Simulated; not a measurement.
# Fe2Cl7, a composed functional: a self-consistent calculation at fixed positions

Program: an electronic-structure code (development build), plane waves with its own PAW datasets. The cell is a crystal's, with a point defect. It was generated, and needn't be a real material.

## Input

Lengths are in Å, energies in eV and positions fractional. Keys for the starting density, mixing and convergence are left out.

```yaml
crystal:
  lattice:
    - [0.010335, 4.95909, 0.010709]
    - [2.517618, -2.46365, 5.026934]
    - [7.293016, 2.48398, -4.945055]
  atoms:
    - { symbol: Fe, position: [0.277838, 0.781327, 0.747644] }
    - { symbol: Fe, position: [0.73581, 0.239244, 0.254282] }
    - { symbol: Cl, position: [0.895363, 0.436362, 0.687612] }
    - { symbol: Cl, position: [0.111037, 0.553443, 0.30726] }
    - { symbol: Cl, position: [0.857064, 0.930362, 0.196455] }
    - { symbol: Cl, position: [0.391396, 0.677227, 0.934467] }
    - { symbol: Cl, position: [0.647823, 0.812107, 0.553711] }
    - { symbol: Cl, position: [0.615499, 0.305937, 0.06002] }
    - { symbol: Cl, position: [0.363164, 0.180049, 0.443562] }
kpoints:
  mp_grid: { grid: [4, 3, 2], shift: [0.0, 0.5, 0.5] }
magnetization:
  spin_polarized: false
scf:
  occupations: { method: fermi_dirac, width: 0.1458 }
  lower_state_search: "off"
hamiltonian:
  pseudopotentials: { kind: paw }
  xc: { exchange: pbe, correlation: pbe }
basis:
  ecutwfc: 420
```

## Result

- Free energy: -16519.2269 eV per cell, -1835.4697 eV per atom (its zero depends on the PAW datasets)
- Energy extrapolated to zero smearing: -16518.7248 eV per cell
- Valence electrons: 81
- k-points at the start of the run: 12
- Spin: not polarised

Electrons near each atom are the smooth valence density's integral over a sphere (radii in Å: Fe 1.40, Cl 1.28). The spheres may overlap, only waves up to 11 Å⁻¹ are summed, and the values aren't ionic charges.

| Atom | Electrons |
|---|---|
| Fe 1 | 15.40 |
| Fe 2 | 15.99 |
| Cl 3 | 6.09 |
| Cl 4 | 6.14 |
| Cl 5 | 6.15 |
| Cl 6 | 6.11 |
| Cl 7 | 6.14 |
| Cl 8 | 6.12 |
| Cl 9 | 6.15 |

Long-wave Fourier components of the smooth valence density, as its integral over the cell times exp(-iG·r), in electrons:

| h k l | d, Å | Re | Im |
|---|---|---|---|
| 0 0 1 | 8.734 | -3.47 | -6.07 |
| 0 1 0 | 5.580 | -1.85 | 1.68 |
| 0 1 -1 | 5.011 | 25.9 | 3.96 |
| 1 0 0 | 4.452 | -6.57 | 4.43 |
| 0 1 1 | 4.444 | -30.2 | -2.38 |
| 1 -1 1 | 4.437 | -3.52 | -3.00 |
| 0 0 2 | 4.367 | -22.9 | -2.74 |
| 1 0 1 | 4.341 | 20.9 | -2.99 |
| 1 -1 0 | 4.320 | -29.8 | 2.32 |
| 0 1 -2 | 3.682 | 0.54 | 1.33 |
| 1 0 -1 | 3.675 | -25.0 | 4.53 |
| 1 -1 2 | 3.670 | 27.4 | -3.94 |
| 1 0 2 | 3.494 | 0.49 | -4.30 |
| 1 -1 -1 | 3.480 | 0.43 | 4.14 |

This state isn't known to be the ground state.
